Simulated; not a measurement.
# Tb4Ni6, r2SCAN: a self-consistent calculation at fixed positions

Program: an electronic-structure code (development build), plane waves with its own PAW datasets. The cell is a known structure type with other elements put in, at an estimated volume. It was generated, and needn't be a real material.

## Input

Lengths are in Å, energies in eV and positions fractional. Keys for the starting density, mixing and convergence are left out.

```yaml
crystal:
  lattice:
    - [0.0, 4.96310838, 0.0]
    - [7.66393787, -2.48155469, 0.0]
    - [0.0, 0.0, -4.93101909]
  atoms:
    - { symbol: Tb, position: [0.3, 0.2, 0.75], spin: 6.0 }
    - { symbol: Tb, position: [0.7, 0.8, 0.25], spin: 6.0 }
    - { symbol: Tb, position: [0.9, 0.2, 0.25], spin: 6.0 }
    - { symbol: Tb, position: [0.1, 0.8, 0.75], spin: 6.0 }
    - { symbol: Ni, position: [0.72, 0.0, 0.75], spin: 2.0 }
    - { symbol: Ni, position: [0.28, 0.0, 0.25], spin: 2.0 }
    - { symbol: Ni, position: [0.92, 0.4, 0.75], spin: 2.0 }
    - { symbol: Ni, position: [0.08, 0.6, 0.25], spin: 2.0 }
    - { symbol: Ni, position: [0.48, 0.4, 0.25], spin: 2.0 }
    - { symbol: Ni, position: [0.52, 0.6, 0.75], spin: 2.0 }
kpoints:
  mp_grid: { grid: [4, 3, 4], shift: [0.0, 0.5, 0.5] }
magnetization:
  spin_polarized: true
scf:
  occupations: { method: fermi_dirac }
hamiltonian:
  pseudopotentials: { kind: paw }
  xc: r2scan
basis:
  ecutwfc: 500
```

## Result

- Free energy: -74899.3507 eV per cell, -7489.9351 eV per atom (its zero depends on the PAW datasets)
- Energy extrapolated to zero smearing: -74899.1845 eV per cell
- Valence electrons: 184
- k-points at the start of the run: 14
- Spin: collinear
- Total spin moment of the cell: about 25.4 μB

Electrons near each atom are the smooth valence density's integral over a sphere (radii in Å: Tb 1.40, Ni 1.38). The spheres may overlap, only waves up to 11 Å⁻¹ are summed, and the values aren't ionic charges. The spin moments are the program's own, from other spheres that don't overlap.

| Atom | Electrons | Spin moment, μB |
|---|---|---|
| Tb 1 | 16.79 | 6.03 |
| Tb 2 | 16.79 | 6.03 |
| Tb 3 | 16.79 | 6.03 |
| Tb 4 | 16.79 | 6.03 |
| Ni 5 | 17.59 | 0.03 |
| Ni 6 | 17.59 | 0.03 |
| Ni 7 | 17.34 | 0.22 |
| Ni 8 | 17.34 | 0.22 |
| Ni 9 | 17.34 | 0.15 |
| Ni 10 | 17.34 | 0.15 |

Long-wave Fourier components of the smooth valence density, as its integral over the cell times exp(-iG·r), in electrons:

| h k l | d, Å | Re | Im |
|---|---|---|---|
| 0 1 0 | 7.664 | 0.10 | 0.00 |
| 1 0 0 | 4.722 | 5.37 | 0.00 |
| 1 -1 0 | 4.722 | 5.37 | 0.00 |
| 0 2 0 | 3.832 | 4.89 | 0.00 |
| 1 1 0 | 3.560 | -1.51 | 0.00 |
| 1 -2 0 | 3.560 | -1.52 | 0.00 |
| 1 0 1 | 3.410 | -7.30 | 0.00 |
| 1 0 -1 | 3.410 | 7.30 | 0.00 |
| 1 -1 1 | 3.410 | -7.31 | 0.00 |
| 1 -1 -1 | 3.410 | 7.31 | 0.00 |
| 1 1 1 | 2.886 | 3.26 | 0.00 |
| 1 1 -1 | 2.886 | -3.26 | 0.00 |
| 1 -2 1 | 2.886 | 3.26 | 0.00 |
| 1 -2 -1 | 2.886 | -3.26 | 0.00 |

This state isn't known to be the ground state. An open f shell has many self-consistent states, and a run often ends in a higher one.
